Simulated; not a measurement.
# Sr4B7Ir8, r2SCAN: a self-consistent calculation at fixed positions

Program: an electronic-structure code (development build), plane waves with its own PAW datasets. The cell is a crystal's, with a point defect. It was generated, and needn't be a real material.

## Input

Lengths are in Å, energies in eV and positions fractional. Keys for the starting density, mixing and convergence are left out.

```yaml
crystal:
  lattice:
    - [5.397666, 4.691447, 6.042992]
    - [-0.001017, -4.735517, 3.056783]
    - [5.413417, 0.009863, -3.043202]
  atoms:
    - { symbol: Sr, position: [0.993944, 0.992535, 0.993137] }
    - { symbol: Sr, position: [0.50398, 0.478832, 0.495813] }
    - { symbol: Sr, position: [0.379673, 0.857949, 0.110695] }
    - { symbol: Sr, position: [0.877947, 0.385038, 0.624289] }
    - { symbol: B, position: [0.165329, 0.523986, 0.84822] }
    - { symbol: B, position: [0.659139, 0.021912, 0.357986] }
    - { symbol: B, position: [0.343897, 0.989747, 0.659144] }
    - { symbol: B, position: [0.836519, 0.489211, 0.164706] }
    - { symbol: B, position: [0.21605, 0.351844, 0.294475] }
    - { symbol: B, position: [0.711326, 0.850821, 0.79012] }
    - { symbol: B, position: [0.538561, 0.384126, 0.954372] }
    - { symbol: Ir, position: [0.185404, 0.158067, 0.544039] }
    - { symbol: Ir, position: [0.683517, 0.67913, 0.051815] }
    - { symbol: Ir, position: [0.319386, 0.308289, 0.933317] }
    - { symbol: Ir, position: [0.810143, 0.830742, 0.451901] }
    - { symbol: Ir, position: [0.17911, 0.708404, 0.566573] }
    - { symbol: Ir, position: [0.688464, 0.191006, 0.071017] }
    - { symbol: Ir, position: [0.066612, 0.570495, 0.185538] }
    - { symbol: Ir, position: [0.552469, 0.069913, 0.689222] }
kpoints:
  mp_grid: { grid: [2, 4, 3], shift: [0.5, 0.0, 0.0] }
magnetization:
  spin_polarized: false
scf:
  occupations: { method: methfessel_paxton, width: 0.0367 }
  lower_state_search: "off"
hamiltonian:
  pseudopotentials: { kind: paw }
  xc: r2scan
basis:
  ecutwfc: 500
```

## Result

- Free energy: -110916.6046 eV per cell, -5837.7160 eV per atom (its zero depends on the PAW datasets)
- Energy extrapolated to zero smearing: -110916.6042 eV per cell
- Valence electrons: 197
- k-points at the start of the run: 12
- Spin: not polarised

Electrons near each atom are the smooth valence density's integral over a sphere (radii in Å: Sr 1.40, B 1.15, Ir 1.40). The spheres may overlap, only waves up to 11 Å⁻¹ are summed, and the values aren't ionic charges.

| Atom | Electrons |
|---|---|
| Sr 1 | 8.11 |
| Sr 2 | 8.12 |
| Sr 3 | 8.13 |
| Sr 4 | 8.11 |
| B 5 | 2.89 |
| B 6 | 3.06 |
| B 7 | 3.22 |
| B 8 | 2.96 |
| B 9 | 2.90 |
| B 10 | 3.05 |
| B 11 | 3.24 |
| Ir 12 | 16.19 |
| Ir 13 | 16.37 |
| Ir 14 | 16.41 |
| Ir 15 | 16.21 |
| Ir 16 | 16.19 |
| Ir 17 | 16.33 |
| Ir 18 | 16.20 |
| Ir 19 | 16.56 |

Long-wave Fourier components of the smooth valence density, as its integral over the cell times exp(-iG·r), in electrons:

| h k l | d, Å | Re | Im |
|---|---|---|---|
| 1 0 0 | 9.195 | -3.68 | 0.60 |
| 0 0 1 | 5.892 | 1.78 | 2.04 |
| 0 1 0 | 5.430 | 2.33 | -0.63 |
| 1 0 1 | 5.409 | -1.12 | -0.29 |
| 1 -1 0 | 4.722 | -1.36 | -5.65 |
| 0 1 -1 | 4.636 | -28.4 | -26.1 |
| 1 1 0 | 4.631 | -24.6 | 26.8 |
| 1 0 -1 | 4.609 | -26.4 | 27.1 |
| 2 0 0 | 4.598 | -26.5 | -27.2 |
| 1 -1 1 | 4.428 | 4.46 | 3.13 |
| 2 0 1 | 3.978 | -0.96 | 3.41 |
| 1 1 -1 | 3.902 | 0.72 | 2.51 |
| 0 1 1 | 3.560 | 6.04 | 3.47 |
| 2 -1 1 | 3.555 | 13.7 | -1.56 |

This state isn't known to be the ground state.
